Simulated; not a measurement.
# As4S4Pt, r2SCAN: a self-consistent calculation at fixed positions

Program: an electronic-structure code (development build), plane waves with its own PAW datasets. The system is an isolated atom, molecule or cluster in a periodic box.

## Input

Lengths are in Å, energies in eV and positions fractional. Keys for the starting density, mixing and convergence are left out.

```yaml
crystal:
  lattice:
    - [15.978862, 0.0, 0.0]
    - [0.0, 12.669137, 0.0]
    - [0.0, 0.0, 12.414557]
  atoms:
    - { symbol: As, position: [0.723266685, 0.506137183, 0.557942259] }
    - { symbol: S, position: [0.607703968, 0.486148886, 0.643814643] }
    - { symbol: As, position: [0.575014457, 0.650972003, 0.421411003] }
    - { symbol: S, position: [0.421985231, 0.647802848, 0.598380361] }
    - { symbol: Pt, position: [0.501081586, 0.503321932, 0.487662551] }
    - { symbol: As, position: [0.582373502, 0.360807238, 0.393117035] }
    - { symbol: As, position: [0.394408103, 0.52120681, 0.356185357] }
    - { symbol: S, position: [0.424814214, 0.349027997, 0.564285065] }
    - { symbol: S, position: [0.276733315, 0.512066232, 0.448575621] }
kpoints:
  mp_grid: { grid: [1, 1, 1], shift: [0.0, 0.0, 0.0] }
magnetization:
  spin_polarized: false
scf:
  occupations: { method: gaussian, width: 0.0106 }
  lower_state_search: "off"
hamiltonian:
  pseudopotentials: { kind: paw }
  xc: r2scan
basis:
  ecutwfc: 500
```

## Result

- Free energy: -35608.4247 eV per cell, -3956.4916 eV per atom (its zero depends on the PAW datasets)
- Energy extrapolated to zero smearing: -35608.4247 eV per cell
- Valence electrons: 102
- k-points at the start of the run: 1
- Spin: not polarised

Electrons near each atom are the smooth valence density's integral over a sphere (radii in Å: As 1.40, S 1.32, Pt 1.40). The spheres may overlap, only waves up to 11 Å⁻¹ are summed, and the values aren't ionic charges.

| Atom | Electrons |
|---|---|
| As 1 | 13.78 |
| S 2 | 5.23 |
| As 3 | 13.70 |
| S 4 | 4.89 |
| Pt 5 | 17.13 |
| As 6 | 13.57 |
| As 7 | 13.96 |
| S 8 | 4.94 |
| S 9 | 5.09 |

Long-wave Fourier components of the smooth valence density, as its integral over the cell times exp(-iG·r), in electrons:

| h k l | d, Å | Re | Im |
|---|---|---|---|
| 1 0 0 | 15.979 | -73.5 | 11.8 |
| 0 1 0 | 12.669 | -82.3 | 3.37 |
| 0 0 1 | 12.415 | -83.0 | -15.1 |
| 1 1 0 | 9.927 | 58.6 | -11.0 |
| 1 -1 0 | 9.927 | 55.5 | -6.28 |
| 1 0 1 | 9.803 | 53.0 | 3.50 |
| 1 0 -1 | 9.803 | 65.6 | -26.3 |
| 0 1 1 | 8.867 | 66.8 | 7.85 |
| 0 1 -1 | 8.867 | 67.3 | -14.3 |
| 2 0 0 | 7.989 | 24.4 | -9.18 |
| 1 1 1 | 7.753 | -36.1 | -1.72 |
| 1 1 -1 | 7.753 | -56.2 | 24.0 |
| 1 -1 1 | 7.753 | -36.2 | -3.43 |
| 1 -1 -1 | 7.753 | -55.3 | 16.6 |

This state isn't known to be the ground state.
